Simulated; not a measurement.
# Pd5I2Al, r2SCAN with spin-orbit coupling: a self-consistent calculation at fixed positions

Program: an electronic-structure code (development build), plane waves with its own PAW datasets. The cell is strained, with displaced atoms. It was generated, and needn't be a real material.

## Input

Lengths are in Å, energies in eV and positions fractional. Keys for the starting density, mixing and convergence are left out.

```yaml
crystal:
  lattice:
    - [-0.017713, 4.136033, 0.013626]
    - [4.12905, -0.017713, -0.041837]
    - [2.156643, 2.026273, -10.118752]
  atoms:
    - { symbol: Pd, position: [0.003402, 0.981816, 0.995324] }
    - { symbol: I, position: [0.172718, 0.177255, 0.637004] }
    - { symbol: I, position: [0.797622, 0.821327, 0.36301] }
    - { symbol: Pd, position: [0.586863, 0.080448, 0.831543] }
    - { symbol: Pd, position: [0.078198, 0.601584, 0.823759] }
    - { symbol: Pd, position: [0.405481, 0.902774, 0.175133] }
    - { symbol: Pd, position: [0.909751, 0.40847, 0.185627] }
    - { symbol: Al, position: [0.499288, 0.498093, 0.002195] }
kpoints:
  mp_grid: { grid: [5, 5, 2], shift: [0.0, 0.5, 0.0] }
magnetization:
  noncollinear: true
  spin_orbit: true
scf:
  occupations: { method: fermi_dirac, width: 0.0881 }
hamiltonian:
  pseudopotentials: { kind: paw_fr }
  xc: r2scan
basis:
  ecutwfc: 500
```

## Result

- Free energy: -50467.9174 eV per cell, -6308.4897 eV per atom (its zero depends on the PAW datasets)
- Energy extrapolated to zero smearing: -50467.8755 eV per cell
- Valence electrons: 127
- k-points at the start of the run: 26
- Spin: spinor wavefunctions, with every site's spin moment under 0.01 μB

Electrons near each atom are the smooth valence density's integral over a sphere (radii in Å: Pd 1.40, I 1.40, Al 1.40). The spheres may overlap, only waves up to 11 Å⁻¹ are summed, and the values aren't ionic charges.

| Atom | Electrons |
|---|---|
| Pd 1 | 17.39 |
| I 2 | 15.09 |
| I 3 | 15.11 |
| Pd 4 | 17.33 |
| Pd 5 | 17.32 |
| Pd 6 | 17.30 |
| Pd 7 | 17.29 |
| Al 8 | 2.04 |

Long-wave Fourier components of the smooth valence density, as its integral over the cell times exp(-iG·r), in electrons:

| h k l | d, Å | Re | Im |
|---|---|---|---|
| 0 0 1 | 10.103 | 29.7 | -0.29 |
| 0 0 2 | 5.051 | -23.8 | 2.71 |
| 0 1 1 | 4.061 | 22.7 | 4.33 |
| 1 0 0 | 4.057 | 22.9 | 0.93 |
| 1 0 1 | 4.047 | 22.5 | 1.29 |
| 0 1 0 | 4.029 | 24.3 | 3.62 |
| 0 1 2 | 3.552 | -8.09 | 1.95 |
| 1 0 -1 | 3.535 | -9.81 | -2.76 |
| 1 0 2 | 3.514 | -13.8 | -1.46 |
| 0 1 -1 | 3.489 | -7.01 | 0.86 |
| 0 0 3 | 3.368 | -17.4 | 4.87 |
| 1 -1 0 | 2.934 | -14.3 | -0.74 |
| 0 1 3 | 2.917 | 28.5 | 0.00 |
| 1 1 1 | 2.909 | -14.3 | 2.56 |

This state isn't known to be the ground state.
